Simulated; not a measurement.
# Dy3In2Ge4, PBE: a self-consistent calculation at fixed positions

Program: an electronic-structure code (development build), plane waves with its own PAW datasets. The cell is a crystal's, with a point defect. It was generated, and needn't be a real material.

## Input

Lengths are in Å, energies in eV and positions fractional. Keys for the starting density, mixing and convergence are left out.

```yaml
crystal:
  lattice:
    - [7.010398, 0.092305, -0.216121]
    - [0.092305, 7.287764, 0.083187]
    - [-0.123504, 0.047537, 4.233925]
  atoms:
    - { symbol: Dy, position: [0.169245, 0.672466, 0.46949] }
    - { symbol: Dy, position: [0.822098, 0.332431, 0.491329] }
    - { symbol: Dy, position: [0.675785, 0.83323, 0.490304] }
    - { symbol: In, position: [0.008138, 0.012017, 0.005739] }
    - { symbol: In, position: [0.519314, 0.505302, 0.987655] }
    - { symbol: Ge, position: [0.367332, 0.882036, 0.015561] }
    - { symbol: Ge, position: [0.118862, 0.389666, 0.998912] }
    - { symbol: Ge, position: [0.62197, 0.118543, 0.992806] }
    - { symbol: Ge, position: [0.878421, 0.642165, 0.987215] }
kpoints:
  mp_grid: { grid: [3, 3, 4], shift: [0.5, 0.0, 0.0] }
magnetization:
  spin_polarized: false
scf:
  occupations: { method: fermi_dirac }
  lower_state_search: "off"
hamiltonian:
  pseudopotentials: { kind: paw }
  xc: pbe
basis:
  ecutwfc: 420
```

## Result

- Free energy: -60184.5244 eV per cell, -6687.1694 eV per atom (its zero depends on the PAW datasets)
- Energy extrapolated to zero smearing: -60183.3932 eV per cell
- Valence electrons: 142
- k-points at the start of the run: 19
- Spin: not polarised

Electrons near each atom are the smooth valence density's integral over a sphere (radii in Å: Dy 1.40, In 1.40, Ge 1.40). The spheres may overlap, only waves up to 11 Å⁻¹ are summed, and the values aren't ionic charges.

| Atom | Electrons |
|---|---|
| Dy 1 | 17.97 |
| Dy 2 | 17.95 |
| Dy 3 | 17.98 |
| In 4 | 11.50 |
| In 5 | 11.48 |
| Ge 6 | 13.02 |
| Ge 7 | 12.98 |
| Ge 8 | 12.99 |
| Ge 9 | 13.22 |

Long-wave Fourier components of the smooth valence density, as its integral over the cell times exp(-iG·r), in electrons:

| h k l | d, Å | Re | Im |
|---|---|---|---|
| 0 1 0 | 7.284 | -7.44 | 17.3 |
| 1 0 0 | 6.999 | 9.41 | 16.9 |
| 1 1 0 | 5.116 | -2.22 | 0.42 |
| 1 -1 0 | 4.981 | -27.6 | 10.8 |
| 0 0 1 | 4.227 | 18.5 | -3.96 |
| 1 0 -1 | 3.719 | -3.18 | -11.9 |
| 0 1 1 | 3.695 | 10.2 | -12.1 |
| 0 2 0 | 3.642 | -3.58 | 10.9 |
| 0 1 -1 | 3.619 | 4.34 | -10.4 |
| 1 0 1 | 3.526 | -8.32 | -13.9 |
| 2 0 0 | 3.500 | -6.94 | -15.0 |
| 1 -1 -1 | 3.321 | 13.6 | -15.2 |
| 1 1 -1 | 3.304 | -6.07 | 0.44 |
| 1 2 0 | 3.267 | -7.16 | -13.4 |

This state isn't known to be the ground state.
